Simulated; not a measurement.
# Br3PbCs, r2SCAN: a self-consistent calculation at fixed positions

Program: an electronic-structure code (development build), plane waves with its own PAW datasets. The cell is strained, with displaced atoms. It was generated, and needn't be a real material.

## Input

Lengths are in Å, energies in eV and positions fractional. Keys for the starting density, mixing and convergence are left out.

```yaml
crystal:
  lattice:
    - [5.900817, 0.030213, -0.020177]
    - [0.030213, 5.831543, -0.09956]
    - [-0.020177, -0.09956, 6.081921]
  atoms:
    - { symbol: Br, position: [0.996804, 0.510117, 0.486082] }
    - { symbol: Br, position: [0.518841, 0.987511, 0.495823] }
    - { symbol: Br, position: [0.494411, 0.519677, 0.000305] }
    - { symbol: Pb, position: [0.516487, 0.501054, 0.495842] }
    - { symbol: Cs, position: [0.010608, 0.993431, 0.99842] }
kpoints:
  mp_grid: { grid: [3, 3, 3], shift: [0.0, 0.0, 0.5] }
magnetization:
  spin_polarized: false
scf:
  occupations: { method: fermi_dirac }
  lower_state_search: "off"
hamiltonian:
  pseudopotentials: { kind: paw }
  xc: r2scan
basis:
  ecutwfc: 500
```

## Result

- Free energy: -25992.7496 eV per cell, -5198.5499 eV per atom (its zero depends on the PAW datasets)
- Energy extrapolated to zero smearing: -25992.7496 eV per cell
- Valence electrons: 44
- k-points at the start of the run: 14
- Spin: not polarised

Electrons near each atom are the smooth valence density's integral over a sphere (radii in Å: Br 1.40, Pb 1.40, Cs 1.40). The spheres may overlap, only waves up to 11 Å⁻¹ are summed, and the values aren't ionic charges.

| Atom | Electrons |
|---|---|
| Br 1 | 6.10 |
| Br 2 | 6.10 |
| Br 3 | 6.09 |
| Pb 4 | 11.83 |
| Cs 5 | 6.66 |

Long-wave Fourier components of the smooth valence density, as its integral over the cell times exp(-iG·r), in electrons:

| h k l | d, Å | Re | Im |
|---|---|---|---|
| 0 0 1 | 6.079 | -10.7 | -0.90 |
| 1 0 0 | 5.901 | -10.6 | 1.33 |
| 0 1 0 | 5.829 | -10.6 | 1.84 |
| 0 1 -1 | 4.279 | 10.1 | -0.52 |
| 1 0 -1 | 4.248 | 9.91 | -2.15 |
| 1 0 1 | 4.220 | 9.98 | -2.10 |
| 1 1 0 | 4.168 | 9.87 | -1.19 |
| 0 1 1 | 4.139 | 9.94 | 0.65 |
| 1 -1 0 | 4.126 | 9.86 | -0.24 |
| 1 1 -1 | 3.484 | 6.43 | -0.03 |
| 1 -1 1 | 3.445 | 6.08 | 0.79 |
| 1 1 1 | 3.393 | 6.01 | 0.42 |
| 1 -1 -1 | 3.384 | 5.86 | 0.36 |
| 0 0 2 | 3.040 | 19.5 | 1.10 |

This state isn't known to be the ground state.
